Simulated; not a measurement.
# La6Mg6Tl6Pb2Br2F2, a composed functional: a self-consistent calculation at fixed positions

Program: an electronic-structure code (development build), plane waves with its own PAW datasets. The cell is a stack of two films. It was generated, and needn't be a real material.

## Input

Lengths are in Å, energies in eV and positions fractional. Keys for the starting density, mixing and convergence are left out.

```yaml
crystal:
  lattice:
    - [4.559833, 0.001125, 0.008594]
    - [-0.001935, -7.834193, -0.00456]
    - [0.037069, 0.011441, 19.645568]
  atoms:
    - { symbol: La, position: [0.594558, 0.433741, 0.180943] }
    - { symbol: La, position: [0.608143, 0.965236, 0.586945] }
    - { symbol: La, position: [0.543609, 0.934537, 0.271594] }
    - { symbol: La, position: [0.587854, 0.440687, 0.654172] }
    - { symbol: La, position: [0.565263, 0.067855, 0.041934] }
    - { symbol: La, position: [0.555693, 0.566961, 0.428339] }
    - { symbol: Mg, position: [0.057517, 0.273419, 0.322793] }
    - { symbol: Mg, position: [0.046089, 0.77224, 0.711108] }
    - { symbol: Mg, position: [0.992465, 0.826472, 0.141524] }
    - { symbol: Mg, position: [0.02008, 0.282059, 0.5167] }
    - { symbol: Mg, position: [0.002049, 0.438579, 0.044413] }
    - { symbol: Mg, position: [0.056587, 0.92062, 0.420423] }
    - { symbol: Tl, position: [0.618594, 0.625747, 0.049703] }
    - { symbol: Tl, position: [0.508246, 0.18906, 0.41478] }
    - { symbol: Tl, position: [0.054442, 0.695846, 0.299227] }
    - { symbol: Tl, position: [0.0106, 0.132791, 0.685074] }
    - { symbol: Tl, position: [0.065311, 0.15042, 0.168505] }
    - { symbol: Tl, position: [0.074518, 0.655811, 0.548235] }
    - { symbol: Pb, position: [0.95413, 0.768611, 0.934296] }
    - { symbol: Pb, position: [0.426979, 0.37615, 0.826868] }
    - { symbol: Br, position: [0.913991, 0.216014, 0.931969] }
    - { symbol: Br, position: [0.486864, 0.925262, 0.837614] }
    - { symbol: F, position: [0.42469, 0.585477, 0.939342] }
    - { symbol: F, position: [0.916211, 0.57039, 0.815656] }
kpoints:
  mp_grid: { grid: [4, 3, 1], shift: [0.0, 0.5, 0.0] }
magnetization:
  spin_polarized: false
scf:
  occupations: { method: fermi_dirac }
  lower_state_search: "off"
hamiltonian:
  pseudopotentials: { kind: paw }
  xc: { exchange: { b88: 0.52, slater: 0.48 }, correlation: lda }
total_charge: 1
basis:
  ecutwfc: 420
```

## Result

- Free energy: -147870.5565 eV per cell, -6161.2732 eV per atom (its zero depends on the PAW datasets)
- Energy extrapolated to zero smearing: -147870.2248 eV per cell
- Valence electrons: 259
- k-points at the start of the run: 7
- Spin: not polarised

Electrons near each atom are the smooth valence density's integral over a sphere (radii in Å: La 1.40, Mg 1.40, Tl 1.40, Pb 1.40, Br 1.40, F 0.96). The spheres may overlap, only waves up to 11 Å⁻¹ are summed, and the values aren't ionic charges.

| Atom | Electrons |
|---|---|
| La 1 | 8.21 |
| La 2 | 8.19 |
| La 3 | 8.24 |
| La 4 | 8.16 |
| La 5 | 8.17 |
| La 6 | 8.19 |
| Mg 7 | 8.82 |
| Mg 8 | 8.72 |
| Mg 9 | 8.94 |
| Mg 10 | 8.84 |
| Mg 11 | 9.14 |
| Mg 12 | 8.84 |
| Tl 13 | 11.58 |
| Tl 14 | 11.48 |
| Tl 15 | 11.47 |
| Tl 16 | 11.40 |
| Tl 17 | 11.53 |
| Tl 18 | 11.42 |
| Pb 19 | 11.86 |
| Pb 20 | 11.75 |
| Br 21 | 6.08 |
| Br 22 | 6.00 |
| F 23 | 6.64 |
| F 24 | 6.60 |

Long-wave Fourier components of the smooth valence density, as its integral over the cell times exp(-iG·r), in electrons:

| h k l | d, Å | Re | Im |
|---|---|---|---|
| 0 0 1 | 19.645 | 3.35 | -9.61 |
| 0 0 2 | 9.823 | 10.2 | -0.09 |
| 0 1 0 | 7.834 | -9.77 | 5.56 |
| 0 1 -1 | 7.280 | -10.2 | 21.7 |
| 0 1 1 | 7.274 | -15.8 | 0.39 |
| 0 0 3 | 6.548 | 4.40 | -4.00 |
| 0 1 -2 | 6.128 | -7.97 | 12.3 |
| 0 1 2 | 6.121 | -13.4 | -0.40 |
| 0 1 -3 | 5.027 | 18.5 | 8.30 |
| 0 1 3 | 5.021 | -8.58 | 8.83 |
| 0 0 4 | 4.911 | -9.44 | 2.31 |
| 1 0 0 | 4.560 | 32.2 | 5.28 |
| 1 0 1 | 4.445 | -8.82 | 8.37 |
| 1 0 -1 | 4.438 | -5.75 | 16.3 |

This state isn't known to be the ground state.
